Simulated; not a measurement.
# LiAu, r2SCAN: a self-consistent calculation at fixed positions

Program: an electronic-structure code (development build), plane waves with its own PAW datasets. The cell is a known structure type with other elements put in, at an estimated volume. It was generated, and needn't be a real material.

## Input

Lengths are in Å, energies in eV and positions fractional. Keys for the starting density, mixing and convergence are left out.

```yaml
crystal:
  lattice:
    - [3.163904, 0.0, 0.0]
    - [0.0, 3.163904, 0.0]
    - [0.0, 0.0, 3.163904]
  atoms:
    - { symbol: Li, position: [0.0, 0.0, 0.0] }
    - { symbol: Au, position: [0.5, 0.5, 0.5] }
kpoints:
  mp_grid: { grid: [6, 6, 6], shift: [0.0, 0.0, 0.0] }
magnetization:
  spin_polarized: false
scf:
  occupations: { method: fermi_dirac }
  lower_state_search: "off"
hamiltonian:
  pseudopotentials: { kind: paw }
  xc: r2scan
basis:
  ecutwfc: 500
```

## Result

- Free energy: -13369.6630 eV per cell, -6684.8315 eV per atom (its zero depends on the PAW datasets)
- Energy extrapolated to zero smearing: -13369.6548 eV per cell
- Valence electrons: 22
- k-points at the start of the run: 20
- Spin: not polarised

Electrons near each atom are the smooth valence density's integral over a sphere (radii in Å: Li 1.40, Au 1.40). The spheres may overlap, only waves up to 11 Å⁻¹ are summed, and the values aren't ionic charges.

| Atom | Electrons |
|---|---|
| Li 1 | 2.89 |
| Au 2 | 17.82 |

Long-wave Fourier components of the smooth valence density, as its integral over the cell times exp(-iG·r), in electrons:

| h k l | d, Å | Re | Im |
|---|---|---|---|
| 0 0 1 | 3.164 | -10.4 | 0.00 |
| 0 1 0 | 3.164 | -10.4 | 0.00 |
| 1 0 0 | 3.164 | -10.4 | 0.00 |
| 0 1 1 | 2.237 | 9.98 | 0.00 |
| 0 1 -1 | 2.237 | 9.98 | 0.00 |
| 1 0 1 | 2.237 | 9.98 | 0.00 |
| 1 0 -1 | 2.237 | 9.98 | 0.00 |
| 1 1 0 | 2.237 | 9.98 | 0.00 |
| 1 -1 0 | 2.237 | 9.98 | 0.00 |
| 1 1 1 | 1.827 | -4.57 | 0.00 |
| 1 1 -1 | 1.827 | -4.57 | 0.00 |
| 1 -1 1 | 1.827 | -4.57 | 0.00 |
| 1 -1 -1 | 1.827 | -4.57 | 0.00 |
| 0 0 2 | 1.582 | 5.64 | 0.00 |

This state isn't known to be the ground state.
